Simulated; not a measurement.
# GaBi, a composed functional: a self-consistent calculation at fixed positions

Program: an electronic-structure code (development build), plane waves with its own PAW datasets. The cell is a known structure type with other elements put in, at an estimated volume. It was generated, and needn't be a real material.

## Input

Lengths are in Å, energies in eV and positions fractional. Keys for the starting density, mixing and convergence are left out.

```yaml
crystal:
  lattice:
    - [0.0, 3.000679, 3.000679]
    - [3.000679, 0.0, 3.000679]
    - [3.000679, 3.000679, 0.0]
  atoms:
    - { symbol: Ga, position: [0.0, 0.0, 0.0] }
    - { symbol: Bi, position: [0.5, 0.5, 0.5] }
kpoints:
  mp_grid: { grid: [5, 5, 5], shift: [0.0, 0.0, 0.0] }
magnetization:
  spin_polarized: false
scf:
  occupations: { method: fermi_dirac, width: 0.0707 }
  lower_state_search: "off"
hamiltonian:
  pseudopotentials: { kind: paw }
  xc:
    exchange: { pbe: { weight: 1.0, kappa: 1.261, mu: 0.1237 } }
    correlation: pbe
basis:
  ecutwfc: 420
```

## Result

- Free energy: -15968.4530 eV per cell, -7984.2265 eV per atom (its zero depends on the PAW datasets)
- Energy extrapolated to zero smearing: -15968.4455 eV per cell
- Valence electrons: 28
- k-points at the start of the run: 10
- Spin: not polarised

Electrons near each atom are the smooth valence density's integral over a sphere (radii in Å: Ga 1.40, Bi 1.40). The spheres may overlap, only waves up to 11 Å⁻¹ are summed, and the values aren't ionic charges.

| Atom | Electrons |
|---|---|
| Ga 1 | 11.86 |
| Bi 2 | 12.77 |

Long-wave Fourier components of the smooth valence density, as its integral over the cell times exp(-iG·r), in electrons:

| h k l | d, Å | Re | Im |
|---|---|---|---|
| 0 0 1 | 3.465 | 0.68 | 0.00 |
| 0 1 0 | 3.465 | 0.68 | 0.00 |
| 1 0 0 | 3.465 | 0.68 | 0.00 |
| 1 1 1 | 3.465 | 0.68 | 0.00 |
| 0 1 1 | 3.001 | 16.9 | 0.00 |
| 1 0 1 | 3.001 | 16.9 | 0.00 |
| 1 1 0 | 3.001 | 16.9 | 0.00 |
| 0 1 -1 | 2.122 | 12.1 | 0.00 |
| 1 0 -1 | 2.122 | 12.1 | 0.00 |
| 1 1 2 | 2.122 | 12.1 | 0.00 |
| 1 2 1 | 2.122 | 12.1 | 0.00 |
| 1 -1 0 | 2.122 | 12.1 | 0.00 |
| 2 1 1 | 2.122 | 12.1 | 0.00 |
| 0 1 2 | 1.810 | 2.82 | 0.00 |

This state isn't known to be the ground state.
